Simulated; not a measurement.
# Y2Os4Si4, PBE: a self-consistent calculation at fixed positions

Program: an electronic-structure code (development build), plane waves with its own PAW datasets. The cell is strained, with displaced atoms. It was generated, and needn't be a real material.

## Input

Lengths are in Å, energies in eV and positions fractional. Keys for the starting density, mixing and convergence are left out.

```yaml
crystal:
  lattice:
    - [-2.118007, 6.338715, 4.953802]
    - [4.222184, -0.001387, -0.004127]
    - [2.115233, 2.118197, -4.96176]
  atoms:
    - { symbol: "Y", position: [0.00039, 0.968805, 0.014872] }
    - { symbol: "Y", position: [0.520657, 0.007281, 0.506978] }
    - { symbol: Os, position: [0.397424, 0.247669, 0.885822] }
    - { symbol: Os, position: [0.876623, 0.217758, 0.375714] }
    - { symbol: Os, position: [0.124854, 0.732804, 0.622861] }
    - { symbol: Os, position: [0.609051, 0.727514, 0.138013] }
    - { symbol: Si, position: [0.173102, 0.366621, 0.454017] }
    - { symbol: Si, position: [0.685125, 0.384685, 0.942168] }
    - { symbol: Si, position: [0.302198, 0.6348, 0.053458] }
    - { symbol: Si, position: [0.80291, 0.639994, 0.542002] }
kpoints:
  mp_grid: { grid: [3, 5, 4], shift: [0.5, 0.0, 0.5] }
magnetization:
  spin_polarized: false
scf:
  occupations: { method: fermi_dirac }
  lower_state_search: "off"
hamiltonian:
  pseudopotentials: { kind: paw }
  xc: pbe
basis:
  ecutwfc: 420
```

## Result

- Free energy: -55784.7640 eV per cell, -5578.4764 eV per atom (its zero depends on the PAW datasets)
- Energy extrapolated to zero smearing: -55784.6716 eV per cell
- Valence electrons: 102
- k-points at the start of the run: 30
- Spin: not polarised

Electrons near each atom are the smooth valence density's integral over a sphere (radii in Å: Y 1.40, Os 1.40, Si 1.40). The spheres may overlap, only waves up to 11 Å⁻¹ are summed, and the values aren't ionic charges.

| Atom | Electrons |
|---|---|
| Y 1 | 8.79 |
| Y 2 | 8.83 |
| Os 3 | 15.04 |
| Os 4 | 15.12 |
| Os 5 | 15.04 |
| Os 6 | 15.09 |
| Si 7 | 4.05 |
| Si 8 | 4.02 |
| Si 9 | 3.88 |
| Si 10 | 4.05 |

Long-wave Fourier components of the smooth valence density, as its integral over the cell times exp(-iG·r), in electrons:

| h k l | d, Å | Re | Im |
|---|---|---|---|
| 1 0 0 | 7.774 | -1.91 | 1.70 |
| 0 0 1 | 5.213 | -0.53 | -1.89 |
| 1 0 -1 | 4.958 | -36.2 | -1.16 |
| 1 0 1 | 3.892 | 5.66 | -1.94 |
| 1 -1 -1 | 3.887 | 5.88 | -1.23 |
| 2 0 0 | 3.887 | 13.6 | -2.63 |
| 0 1 0 | 3.882 | 7.83 | 1.27 |
| 0 1 1 | 3.712 | -1.31 | -1.24 |
| 1 -1 0 | 3.711 | 0.03 | 0.17 |
| 2 0 -1 | 3.588 | 3.11 | 2.96 |
| 2 -1 -1 | 3.282 | 1.94 | -1.53 |
| 1 1 0 | 3.276 | 3.15 | 3.50 |
| 2 -1 0 | 2.989 | -21.2 | 3.78 |
| 1 1 1 | 2.987 | -21.3 | -3.02 |

This state isn't known to be the ground state.
